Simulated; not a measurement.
# Lu4Ni4Bi4, r2SCAN: a self-consistent calculation at fixed positions

Program: an electronic-structure code (development build), plane waves with its own PAW datasets. The cell is a known structure type with other elements put in, at an estimated volume. It was generated, and needn't be a real material.

## Input

Lengths are in Å, energies in eV and positions fractional. Keys for the starting density, mixing and convergence are left out.

```yaml
crystal:
  lattice:
    - [7.177055, 0.0, 0.0]
    - [0.0, 4.285678, 0.0]
    - [0.0, 0.0, 8.207541]
  atoms:
    - { symbol: Lu, position: [0.01789, 0.25, 0.67656] }
    - { symbol: Lu, position: [0.48211, 0.75, 0.17656] }
    - { symbol: Lu, position: [0.51789, 0.25, 0.82344] }
    - { symbol: Lu, position: [0.98211, 0.75, 0.32344] }
    - { symbol: Ni, position: [0.15738, 0.25, 0.06922] }
    - { symbol: Ni, position: [0.34262, 0.75, 0.56922] }
    - { symbol: Ni, position: [0.65738, 0.25, 0.43078] }
    - { symbol: Ni, position: [0.84262, 0.75, 0.93078] }
    - { symbol: Bi, position: [0.27997, 0.25, 0.38311] }
    - { symbol: Bi, position: [0.22003, 0.75, 0.88311] }
    - { symbol: Bi, position: [0.77997, 0.25, 0.11689] }
    - { symbol: Bi, position: [0.72003, 0.75, 0.61689] }
kpoints:
  mp_grid: { grid: [3, 4, 3], shift: [0.0, 0.0, 0.0] }
magnetization:
  spin_polarized: false
scf:
  occupations: { method: fermi_dirac }
  lower_state_search: "off"
hamiltonian:
  pseudopotentials: { kind: paw }
  xc: r2scan
basis:
  ecutwfc: 500
```

## Result

- Free energy: -132005.2784 eV per cell, -11000.4399 eV per atom (its zero depends on the PAW datasets)
- Energy extrapolated to zero smearing: -132005.2060 eV per cell
- Valence electrons: 232
- k-points at the start of the run: 12
- Spin: not polarised

Electrons near each atom are the smooth valence density's integral over a sphere (radii in Å: Lu 1.40, Ni 1.38, Bi 1.40). The spheres may overlap, only waves up to 11 Å⁻¹ are summed, and the values aren't ionic charges.

| Atom | Electrons |
|---|---|
| Lu 1 | 22.86 |
| Lu 2 | 22.86 |
| Lu 3 | 22.86 |
| Lu 4 | 22.86 |
| Ni 5 | 17.57 |
| Ni 6 | 17.57 |
| Ni 7 | 17.57 |
| Ni 8 | 17.57 |
| Bi 9 | 13.15 |
| Bi 10 | 13.15 |
| Bi 11 | 13.15 |
| Bi 12 | 13.15 |

Long-wave Fourier components of the smooth valence density, as the integral over the cell of the density times exp(-iG·r), in electrons:

| h k l | d, Å | Re | Im |
|---|---|---|---|
| 1 0 1 | 5.403 | 0.90 | 0.00 |
| 1 0 -1 | 5.403 | 0.90 | 0.00 |
| 0 0 2 | 4.104 | -4.01 | 0.00 |
| 0 1 1 | 3.799 | 17.3 | 0.00 |
| 0 1 -1 | 3.799 | -17.3 | 0.00 |
| 2 0 0 | 3.588 | 15.0 | 0.00 |
| 1 0 2 | 3.562 | -7.80 | 0.00 |
| 1 0 -2 | 3.562 | 7.80 | 0.00 |
| 1 1 1 | 3.358 | -14.1 | 0.00 |
| 1 1 -1 | 3.358 | -14.1 | 0.00 |
| 1 -1 1 | 3.358 | 14.1 | 0.00 |
| 1 -1 -1 | 3.358 | 14.1 | 0.00 |
| 2 0 1 | 3.288 | 0.92 | 0.00 |
| 2 0 -1 | 3.288 | -0.92 | 0.00 |

This state isn't known to be the ground state. Spin polarisation was switched off, and a magnetic state may lie much lower.
